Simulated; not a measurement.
# ReF6Ca2, a composed functional: a self-consistent calculation at fixed positions

Program: an electronic-structure code (development build), plane waves with its own PAW datasets. The cell is a known structure type with other elements put in, at an estimated volume. It was generated, and needn't be a real material.

## Input

Lengths are in Å, energies in eV and positions fractional. Keys for the starting density, mixing and convergence are left out.

```yaml
crystal:
  lattice:
    - [2.805592, 4.859425, 0.0]
    - [-2.805592, 4.859425, 0.0]
    - [0.0, 0.0, 4.417429]
  atoms:
    - { symbol: Re, position: [0.0, 0.0, 0.0] }
    - { symbol: F, position: [0.3151, 0.8425, 0.2231] }
    - { symbol: F, position: [0.8424, 0.3151, 0.2231] }
    - { symbol: F, position: [0.8425, 0.8424, 0.2231] }
    - { symbol: F, position: [0.1576, 0.1575, 0.7769] }
    - { symbol: F, position: [0.1575, 0.6849, 0.7769] }
    - { symbol: F, position: [0.6849, 0.1576, 0.7769] }
    - { symbol: Ca, position: [0.3333, 0.3334, 0.2971] }
    - { symbol: Ca, position: [0.6667, 0.6666, 0.7029] }
kpoints:
  mp_grid: { grid: [4, 4, 4], shift: [0.0, 0.0, 0.0] }
magnetization:
  spin_polarized: false
scf:
  occupations: { method: methfessel_paxton, width: 0.0306 }
  lower_state_search: "off"
hamiltonian:
  pseudopotentials: { kind: paw }
  xc: { exchange: { rpw86: 0.8, slater: 0.2 }, correlation: pbe }
basis:
  ecutwfc: 420
```

## Result

- Free energy: -19350.4538 eV per cell, -2150.0504 eV per atom (its zero depends on the PAW datasets)
- Energy extrapolated to zero smearing: -19350.4537 eV per cell
- Valence electrons: 77
- k-points at the start of the run: 24
- Spin: not polarised

Electrons near each atom are the smooth valence density's integral over a sphere (radii in Å: Re 1.40, F 0.96, Ca 1.40). The spheres may overlap, only waves up to 11 Å⁻¹ are summed, and the values aren't ionic charges.

| Atom | Electrons |
|---|---|
| Re 1 | 16.04 |
| F 2 | 6.83 |
| F 3 | 6.83 |
| F 4 | 6.83 |
| F 5 | 6.83 |
| F 6 | 6.83 |
| F 7 | 6.83 |
| Ca 8 | 8.34 |
| Ca 9 | 8.34 |

Long-wave Fourier components of the smooth valence density, as its integral over the cell times exp(-iG·r), in electrons:

| h k l | d, Å | Re | Im |
|---|---|---|---|
| 0 1 0 | 4.859 | 13.0 | 0.00 |
| 1 0 0 | 4.859 | 13.0 | 0.00 |
| 1 1 0 | 4.859 | 13.0 | 0.00 |
| 0 0 1 | 4.417 | 13.1 | 0.00 |
| 0 1 1 | 3.269 | 10.6 | 0.00 |
| 0 1 -1 | 3.269 | 13.4 | 0.00 |
| 1 0 1 | 3.269 | 10.6 | 0.00 |
| 1 0 -1 | 3.269 | 13.4 | 0.00 |
| 1 1 1 | 3.269 | 13.4 | 0.00 |
| 1 1 -1 | 3.269 | 10.6 | 0.00 |
| 1 2 0 | 2.806 | 8.08 | -0.01 |
| 1 -1 0 | 2.806 | 8.08 | -0.01 |
| 2 1 0 | 2.806 | 8.08 | 0.01 |
| 0 2 0 | 2.430 | -12.2 | 0.00 |

This state isn't known to be the ground state.
